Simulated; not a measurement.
# SbCl6Rb2, r2SCAN: a self-consistent calculation at fixed positions

Program: an electronic-structure code (development build), plane waves with its own PAW datasets. The cell is strained, with displaced atoms. It was generated, and needn't be a real material.

## Input

Lengths are in Å, energies in eV and positions fractional. Keys for the starting density, mixing and convergence are left out.

```yaml
crystal:
  lattice:
    - [0.033615, 5.15684, 5.117571]
    - [5.083568, 0.032622, 5.118564]
    - [5.101897, 5.176161, 0.014294]
  atoms:
    - { symbol: Sb, position: [0.999638, 0.993061, 0.012346] }
    - { symbol: Cl, position: [0.768237, 0.227096, 0.252367] }
    - { symbol: Cl, position: [0.24498, 0.757845, 0.237455] }
    - { symbol: Cl, position: [0.225793, 0.75845, 0.766682] }
    - { symbol: Cl, position: [0.767436, 0.226275, 0.753275] }
    - { symbol: Cl, position: [0.238439, 0.237476, 0.758586] }
    - { symbol: Cl, position: [0.768128, 0.757406, 0.241186] }
    - { symbol: Rb, position: [0.246174, 0.252014, 0.25189] }
    - { symbol: Rb, position: [0.757045, 0.747121, 0.741931] }
kpoints:
  mp_grid: { grid: [3, 3, 3], shift: [0.5, 0.0, 0.5] }
magnetization:
  spin_polarized: false
scf:
  occupations: { method: fermi_dirac }
  lower_state_search: "off"
hamiltonian:
  pseudopotentials: { kind: paw }
  xc: r2scan
basis:
  ecutwfc: 500
```

## Result

- Free energy: -19570.1671 eV per cell, -2174.4630 eV per atom (its zero depends on the PAW datasets)
- Energy extrapolated to zero smearing: -19570.1174 eV per cell
- Valence electrons: 75
- k-points at the start of the run: 14
- Spin: not polarised

Electrons near each atom are the smooth valence density's integral over a sphere (radii in Å: Sb 1.40, Cl 1.28, Rb 1.40). The spheres may overlap, only waves up to 11 Å⁻¹ are summed, and the values aren't ionic charges.

| Atom | Electrons |
|---|---|
| Sb 1 | 13.14 |
| Cl 2 | 6.25 |
| Cl 3 | 6.25 |
| Cl 4 | 6.25 |
| Cl 5 | 6.22 |
| Cl 6 | 6.23 |
| Cl 7 | 6.26 |
| Rb 8 | 7.44 |
| Rb 9 | 7.44 |

Long-wave Fourier components of the smooth valence density, as the integral over the cell of the density times exp(-iG·r), in electrons:

| h k l | d, Å | Re | Im |
|---|---|---|---|
| 1 1 1 | 5.934 | 14.2 | -0.35 |
| 0 0 1 | 5.912 | 13.8 | -0.90 |
| 0 1 0 | 5.884 | 15.3 | 0.63 |
| 1 0 0 | 5.882 | 16.5 | -0.01 |
| 1 0 1 | 5.150 | 9.94 | -1.59 |
| 1 1 0 | 5.111 | 10.1 | 1.53 |
| 0 1 1 | 5.076 | 10.0 | 0.53 |
| 1 1 2 | 3.634 | 11.3 | -0.92 |
| 2 1 1 | 3.632 | 11.5 | 0.13 |
| 0 1 -1 | 3.623 | 11.3 | 1.64 |
| 1 2 1 | 3.607 | 11.4 | 0.50 |
| 1 -1 0 | 3.597 | 11.7 | 0.14 |
| 1 0 -1 | 3.596 | 11.5 | -0.59 |
| 2 1 2 | 3.111 | 8.26 | -1.01 |

This state isn't known to be the ground state.
